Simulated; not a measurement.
# Cu3SbS4, PBE +U: a self-consistent calculation at fixed positions

Program: an electronic-structure code (development build), plane waves with its own PAW datasets. The cell matches entry 9011133 of the Crystallography Open Database, at 1.029 times its volume per atom.

## Input

Lengths are in Å, energies in eV and positions fractional. Keys for the starting density, mixing and convergence are left out.

```yaml
crystal:
  lattice:
    - [0.0, 5.436197, 0.0]
    - [5.436197, 0.0, 0.0]
    - [2.718099, 2.718099, -5.428121]
  atoms:
    - { symbol: Cu, position: [0.5, 0.5, 0.0] }
    - { symbol: Cu, position: [0.75, 0.25, 0.5] }
    - { symbol: Cu, position: [0.25, 0.75, 0.5] }
    - { symbol: Sb, position: [0.0, 0.0, 0.0] }
    - { symbol: S, position: [0.387, 0.387, 0.736] }
    - { symbol: S, position: [0.613, 0.123, 0.264] }
    - { symbol: S, position: [0.877, 0.877, 0.736] }
    - { symbol: S, position: [0.123, 0.613, 0.264] }
kpoints:
  mp_grid: { grid: [4, 4, 4], shift: [0.0, 0.0, 0.0] }
magnetization:
  spin_polarized: false
scf:
  occupations: { method: fermi_dirac }
hamiltonian:
  pseudopotentials: { kind: paw }
  xc: pbe
  hubbard:
    projectors: all-electron-ortho-atomic
    sites: [{ species: Cu, l: d, u_eff: 1.16 }]
    double_counting: amf
basis:
  ecutwfc: 420
```

## Result

- Free energy: -29970.0619 eV per cell, -3746.2577 eV per atom (its zero depends on the PAW datasets)
- Energy extrapolated to zero smearing: -29970.0371 eV per cell
- Valence electrons: 96
- k-points at the start of the run: 13
- Spin: not polarised

Electrons near each atom are the smooth valence density's integral over a sphere (radii in Å: Cu 1.40, Sb 1.40, S 1.32). The spheres may overlap, only waves up to 11 Å⁻¹ are summed, and the values aren't ionic charges.

| Atom | Electrons |
|---|---|
| Cu 1 | 18.52 |
| Cu 2 | 18.72 |
| Cu 3 | 18.72 |
| Sb 4 | 13.15 |
| S 5 | 5.42 |
| S 6 | 5.42 |
| S 7 | 5.42 |
| S 8 | 5.42 |

Eigenvalues of the Hubbard occupation matrices (for one spin):

- Cu 1 3d: 0.97 0.97 0.97 0.98 0.99
- Cu 2 3d: 0.96 0.97 0.97 0.98 0.99
- Cu 3 3d: 0.96 0.97 0.97 0.98 0.99

Long-wave Fourier components of the smooth valence density, as its integral over the cell times exp(-iG·r), in electrons:

| h k l | d, Å | Re | Im |
|---|---|---|---|
| 0 0 1 | 5.428 | -6.70 | 0.00 |
| 1 0 0 | 4.861 | -5.62 | 0.00 |
| 0 1 0 | 4.861 | -5.62 | 0.00 |
| 0 1 1 | 4.861 | -5.62 | 0.00 |
| 1 0 1 | 4.861 | -5.62 | 0.00 |
| 1 -1 0 | 3.844 | -5.63 | 0.00 |
| 1 1 1 | 3.844 | -5.63 | 0.00 |
| 1 1 0 | 3.137 | 53.6 | 11.2 |
| 1 -1 1 | 3.137 | 53.6 | 11.2 |
| 1 -1 -1 | 3.137 | 53.6 | -11.2 |
| 1 1 2 | 3.137 | 53.6 | -11.2 |
| 0 1 2 | 3.012 | -5.62 | 0.00 |
| 0 1 -1 | 3.012 | -5.62 | 0.00 |
| 1 0 -1 | 3.012 | -5.62 | 0.00 |

This state isn't known to be the ground state.
